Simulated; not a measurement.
# Co2CaSe2, PBEsol with spin-orbit coupling: a self-consistent calculation at fixed positions

Program: an electronic-structure code (development build), plane waves with its own PAW datasets. The cell is a known structure type with other elements put in, at an estimated volume. It was generated, and needn't be a real material.

## Input

Lengths are in Å, energies in eV and positions fractional. Keys for the starting density, mixing and convergence are left out.

```yaml
crystal:
  lattice:
    - [2.003324, 3.469859, 0.0]
    - [-2.003324, 3.469859, 0.0]
    - [0.0, 0.0, 6.633341]
  atoms:
    - { symbol: Co, position: [0.3333, 0.3334, 0.37649], spin: 3, spin_axis: [0.0, 0.0, 1.0] }
    - { symbol: Co, position: [0.6667, 0.6666, 0.62351], spin: 3, spin_axis: [0.0, 0.0, 1.0] }
    - { symbol: Ca, position: [0.0, 0.0, 0.0] }
    - { symbol: Se, position: [0.3333, 0.3334, 0.7463] }
    - { symbol: Se, position: [0.6667, 0.6666, 0.2537] }
kpoints:
  mp_grid: { grid: [5, 5, 3], shift: [0.0, 0.0, 0.0] }
magnetization:
  noncollinear: true
  spin_orbit: true
scf:
  occupations: { method: fermi_dirac, width: 0.1132 }
hamiltonian:
  pseudopotentials: { kind: paw_fr }
  xc: pbesol
basis:
  ecutwfc: 420
```

## Result

- Free energy: -22831.8802 eV per cell, -4566.3760 eV per atom (its zero depends on the PAW datasets)
- Energy extrapolated to zero smearing: -22831.7675 eV per cell
- Valence electrons: 76
- k-points at the start of the run: 24
- Spin: spinor wavefunctions
- Total spin moment of the cell: about (0.0, 0.0, 3.8) μB

Electrons near each atom are the smooth valence density's integral over a sphere (radii in Å: Co 1.39, Ca 1.40, Se 1.40). The spheres may overlap, only waves up to 11 Å⁻¹ are summed, and the values aren't ionic charges. The spin moments are the program's own, under a smooth weight round each atom that overlaps its neighbours', so an atom can show some of a neighbour's spin and they needn't add up to the total.

| Atom | Electrons | Spin moment (x, y, z), μB |
|---|---|---|
| Co 1 | 16.50 | 0.00, 0.00, 1.66 |
| Co 2 | 16.50 | 0.00, 0.00, 1.66 |
| Ca 3 | 8.53 | 0.00, 0.00, 0.02 |
| Se 4 | 15.25 | 0.00, 0.00, 0.12 |
| Se 5 | 15.25 | 0.00, 0.00, 0.12 |

Long-wave Fourier components of the smooth valence density, as its integral over the cell times exp(-iG·r), in electrons:

| h k l | d, Å | Re | Im |
|---|---|---|---|
| 0 0 1 | 6.633 | -14.7 | 0.00 |
| 1 1 0 | 3.470 | -19.0 | 0.00 |
| 1 0 0 | 3.470 | -19.0 | 0.00 |
| 0 1 0 | 3.470 | -19.0 | 0.00 |
| 0 0 2 | 3.317 | -16.5 | 0.00 |
| 1 1 1 | 3.075 | 11.3 | 0.00 |
| 1 1 -1 | 3.075 | 18.7 | 0.00 |
| 1 0 1 | 3.075 | 18.7 | 0.00 |
| 1 0 -1 | 3.075 | 11.3 | 0.00 |
| 0 1 1 | 3.075 | 18.7 | 0.00 |
| 0 1 -1 | 3.075 | 11.4 | 0.00 |
| 1 0 2 | 2.398 | 31.9 | 0.00 |
| 1 0 -2 | 2.398 | -4.82 | 0.00 |
| 1 1 2 | 2.398 | -4.82 | 0.00 |

This state isn't known to be the ground state.
